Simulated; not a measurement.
# Bi2Cd2I2Se4, a composed functional: a self-consistent calculation at fixed positions

Program: an electronic-structure code (development build), plane waves with its own PAW datasets. The cell is strained, with displaced atoms. It was generated, and needn't be a real material.

## Input

Lengths are in Å, energies in eV and positions fractional. Keys for the starting density, mixing and convergence are left out.

```yaml
crystal:
  lattice:
    - [0.061404, 4.175121, 0.036957]
    - [6.894917, -1.987523, -0.024224]
    - [0.167326, -0.08756, -10.203415]
  atoms:
    - { symbol: Bi, position: [0.342788, 0.604565, 0.308688] }
    - { symbol: Bi, position: [0.69546, 0.409625, 0.666146] }
    - { symbol: Cd, position: [0.00538, 0.038884, 0.512381] }
    - { symbol: Cd, position: [0.151852, 0.016284, 0.990128] }
    - { symbol: I, position: [0.334241, 0.690926, 0.928636] }
    - { symbol: I, position: [0.596395, 0.299471, 0.07613] }
    - { symbol: Se, position: [0.90705, 0.840848, 0.250967] }
    - { symbol: Se, position: [0.041762, 0.144243, 0.77739] }
    - { symbol: Se, position: [0.318956, 0.662422, 0.541271] }
    - { symbol: Se, position: [0.595915, 0.268214, 0.437995] }
kpoints:
  mp_grid: { grid: [4, 2, 1], shift: [0, 0, 0] }
magnetization:
  spin_polarized: false
scf:
  occupations: { method: fermi_dirac, width: 0.0248 }
hamiltonian:
  pseudopotentials: { kind: paw }
  xc:
    exchange: pbe
    correlation: pbe
    exx: { coeff: 0.496, omega: 0.106 }
basis:
  ecutwfc: 420
```

## Result

The hybrid ran on the mesh above. Its free energy and density were then corrected to a 5×3×2 mesh, by adding the change that a PBE run showed between the two meshes.

- Free energy: -78268.2385 eV per cell, -7826.8238 eV per atom (its zero depends on the PAW datasets)
- Valence electrons: 168
- k-points at the start of the run: 6
- Spin: not polarised

Electrons near each atom are the smooth valence density's integral over a sphere (radii in Å: Bi 1.40, Cd 1.40, I 1.40, Se 1.40). The spheres may overlap, only waves up to 11 Å⁻¹ are summed, and the values aren't ionic charges.

| Atom | Electrons |
|---|---|
| Bi 1 | 12.81 |
| Bi 2 | 12.63 |
| Cd 3 | 18.51 |
| Cd 4 | 18.81 |
| I 5 | 15.14 |
| I 6 | 15.22 |
| Se 7 | 15.05 |
| Se 8 | 15.08 |
| Se 9 | 15.18 |
| Se 10 | 15.13 |

Long-wave Fourier components of the smooth valence density, as its integral over the cell times exp(-iG·r), in electrons:

| h k l | d, Å | Re | Im |
|---|---|---|---|
| 0 0 1 | 10.202 | -9.59 | -0.81 |
| 0 1 0 | 6.922 | 12.3 | -6.93 |
| 0 1 1 | 5.776 | 25.6 | 4.36 |
| 0 1 -1 | 5.682 | -4.73 | 0.32 |
| 0 0 2 | 5.101 | 31.3 | 4.43 |
| 0 1 2 | 4.141 | 3.71 | -1.45 |
| 0 1 -2 | 4.072 | 25.1 | -13.9 |
| 1 0 0 | 4.029 | 6.32 | -16.6 |
| 1 -1 0 | 3.964 | 20.0 | -8.49 |
| 1 0 -1 | 3.763 | -9.44 | -22.8 |
| 1 0 1 | 3.732 | 8.02 | -3.28 |
| 1 -1 -1 | 3.722 | 11.2 | -11.4 |
| 1 -1 1 | 3.668 | -10.7 | -15.6 |
| 0 2 0 | 3.461 | -9.18 | -20.2 |

This state isn't known to be the ground state.
